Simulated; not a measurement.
# Cu2O4Cr2, PBE +U: a self-consistent calculation at fixed positions

Program: an electronic-structure code (development build), plane waves with its own PAW datasets. The cell matches entry 8104065 of the Crystallography Open Database, at 1.003 times its volume per atom.

## Input

Lengths are in Å, energies in eV and positions fractional. Keys for the starting density, mixing and convergence are left out.

```yaml
crystal:
  lattice:
    - [2.97668639, 0.0, 0.0]
    - [-1.48834319, 2.57788648, 0.0]
    - [0.0, 0.0, 11.41029752]
  atoms:
    - { symbol: Cu, position: [0.3333, 0.6667, 0.25], spin: 1.0 }
    - { symbol: Cu, position: [0.6666, 0.3333, 0.75], spin: -1.0 }
    - { symbol: O, position: [0.3333, 0.6667, 0.0881] }
    - { symbol: O, position: [0.6666, 0.3333, 0.5881] }
    - { symbol: O, position: [0.3333, 0.6667, 0.4119] }
    - { symbol: O, position: [0.6667, 0.3334, 0.9119] }
    - { symbol: Cr, position: [0.0, 0.0, 0.0], spin: 3.0 }
    - { symbol: Cr, position: [0.0, 0.0, 0.5], spin: -3.0 }
kpoints:
  mp_grid: { grid: [7, 7, 2], shift: [0.0, 0.0, 0.0] }
magnetization:
  spin_polarized: true
scf:
  occupations: { method: fermi_dirac }
hamiltonian:
  pseudopotentials: { kind: paw }
  xc: pbe
  hubbard:
    projectors: all-electron-ortho-atomic
    sites:
      - { species: Cr, l: d, u_eff: 1.91 }
      - { species: Cu, l: d, u_eff: 2.93 }
basis:
  ecutwfc: 420
```

## Result

- Free energy: -22274.0155 eV per cell, -2784.2519 eV per atom (its zero depends on the PAW datasets)
- Energy extrapolated to zero smearing: -22274.0155 eV per cell
- Valence electrons: 90
- k-points at the start of the run: 50
- Spin: collinear
- Total spin moment of the cell: about 0.0 μB

Electrons near each atom are the smooth valence density's integral over a sphere (radii in Å: Cu 1.40, O 0.95, Cr 1.40). The spheres may overlap, only waves up to 11 Å⁻¹ are summed, and the values aren't ionic charges. The spin moments are the program's own, from other spheres that don't overlap.

| Atom | Electrons | Spin moment, μB |
|---|---|---|
| Cu 1 | 18.98 | 0.00 |
| Cu 2 | 18.98 | 0.00 |
| O 3 | 5.77 | -0.02 |
| O 4 | 5.77 | 0.02 |
| O 5 | 5.77 | 0.02 |
| O 6 | 5.77 | -0.02 |
| Cr 7 | 14.06 | 2.45 |
| Cr 8 | 14.06 | -2.45 |

Long-wave Fourier components of the smooth valence density, as its integral over the cell times exp(-iG·r), in electrons:

| h k l | d, Å | Re | Im |
|---|---|---|---|
| 0 0 2 | 5.705 | -0.58 | 0.00 |
| 0 0 4 | 2.853 | 36.1 | 0.00 |
| 0 1 0 | 2.578 | -4.75 | 0.00 |
| 1 0 0 | 2.578 | -4.75 | -0.01 |
| 1 -1 0 | 2.578 | -4.76 | -0.01 |
| 0 1 1 | 2.514 | 30.1 | 0.00 |
| 0 1 -1 | 2.514 | -30.1 | 0.00 |
| 1 0 1 | 2.514 | -30.1 | -0.01 |
| 1 0 -1 | 2.514 | 30.1 | 0.01 |
| 1 -1 1 | 2.514 | 30.1 | 0.01 |
| 1 -1 -1 | 2.514 | -30.1 | -0.01 |
| 0 1 2 | 2.349 | 25.0 | 0.00 |
| 0 1 -2 | 2.349 | 25.0 | 0.00 |
| 1 0 2 | 2.349 | 25.0 | 0.01 |

This state isn't known to be the ground state.
